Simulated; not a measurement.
# Ag2Hg2As2S6, PBE with spin-orbit coupling: a self-consistent calculation at fixed positions

Program: an electronic-structure code (development build), plane waves with its own PAW datasets. The cell matches entry 9000870 of the Crystallography Open Database, at 0.986 times its volume per atom.

## Input

Lengths are in Å, energies in eV and positions fractional. Keys for the starting density, mixing and convergence are left out.

```yaml
crystal:
  lattice:
    - [-7.696053, 0.0, 0.0]
    - [-1.405565, -5.616267, 2.992393]
    - [-1.405565, 5.616267, 2.992393]
  atoms:
    - { symbol: Ag, position: [0.75, 0.9779, 0.0221] }
    - { symbol: Ag, position: [0.25, 0.0221, 0.9779] }
    - { symbol: Hg, position: [0.2109, 0.7083, 0.3415] }
    - { symbol: Hg, position: [0.7109, 0.3415, 0.7083] }
    - { symbol: As, position: [0.7126, 0.6672, 0.3718] }
    - { symbol: As, position: [0.2126, 0.3718, 0.6672] }
    - { symbol: S, position: [0.5786, 0.4229, 0.4407] }
    - { symbol: S, position: [0.0786, 0.4407, 0.4229] }
    - { symbol: S, position: [0.0172, 0.1856, 0.7538] }
    - { symbol: S, position: [0.5172, 0.7538, 0.1856] }
    - { symbol: S, position: [0.5631, 0.0225, 0.7669] }
    - { symbol: S, position: [0.0631, 0.7669, 0.0225] }
kpoints:
  mp_grid: { grid: [3, 4, 4], shift: [0.5, 0.0, 0.0] }
magnetization:
  noncollinear: true
  spin_orbit: true
scf:
  occupations: { method: fermi_dirac, width: 0.018 }
hamiltonian:
  pseudopotentials: { kind: paw_fr }
  xc: pbe
basis:
  ecutwfc: 420
```

## Result

- Free energy: -58020.1878 eV per cell, -4835.0157 eV per atom (its zero depends on the PAW datasets)
- Energy extrapolated to zero smearing: -58020.1878 eV per cell
- Valence electrons: 144
- k-points at the start of the run: 17
- Spin: spinor wavefunctions, with every site's spin moment under 0.01 μB

Electrons near each atom are the smooth valence density's integral over a sphere (radii in Å: Ag 1.40, Hg 1.40, As 1.40, S 1.32). The spheres may overlap, only waves up to 11 Å⁻¹ are summed, and the values aren't ionic charges.

| Atom | Electrons |
|---|---|
| Ag 1 | 18.02 |
| Ag 2 | 18.02 |
| Hg 3 | 18.62 |
| Hg 4 | 18.62 |
| As 5 | 14.18 |
| As 6 | 14.18 |
| S 7 | 5.41 |
| S 8 | 5.41 |
| S 9 | 5.35 |
| S 10 | 5.35 |
| S 11 | 5.40 |
| S 12 | 5.40 |

Long-wave Fourier components of the smooth valence density, as its integral over the cell times exp(-iG·r), in electrons:

| h k l | d, Å | Re | Im |
|---|---|---|---|
| 0 1 -1 | 5.616 | 2.27 | 0.00 |
| 0 1 0 | 5.282 | 2.38 | 4.50 |
| 0 0 1 | 5.282 | 2.38 | 4.50 |
| 1 0 1 | 5.266 | -4.79 | 1.60 |
| 1 1 0 | 5.266 | 4.79 | -1.60 |
| 1 1 -1 | 4.372 | -6.31 | 3.01 |
| 1 -1 1 | 4.372 | 6.31 | -3.01 |
| 1 0 -1 | 3.607 | 6.04 | 0.39 |
| 1 -1 0 | 3.607 | -6.04 | -0.39 |
| 2 0 1 | 3.592 | -4.30 | 11.1 |
| 2 1 0 | 3.592 | -4.30 | 11.1 |
| 2 0 0 | 3.483 | -57.2 | -34.2 |
| 0 2 -1 | 3.174 | 55.9 | -11.8 |
| 0 1 -2 | 3.174 | 55.9 | 11.8 |

This state isn't known to be the ground state.
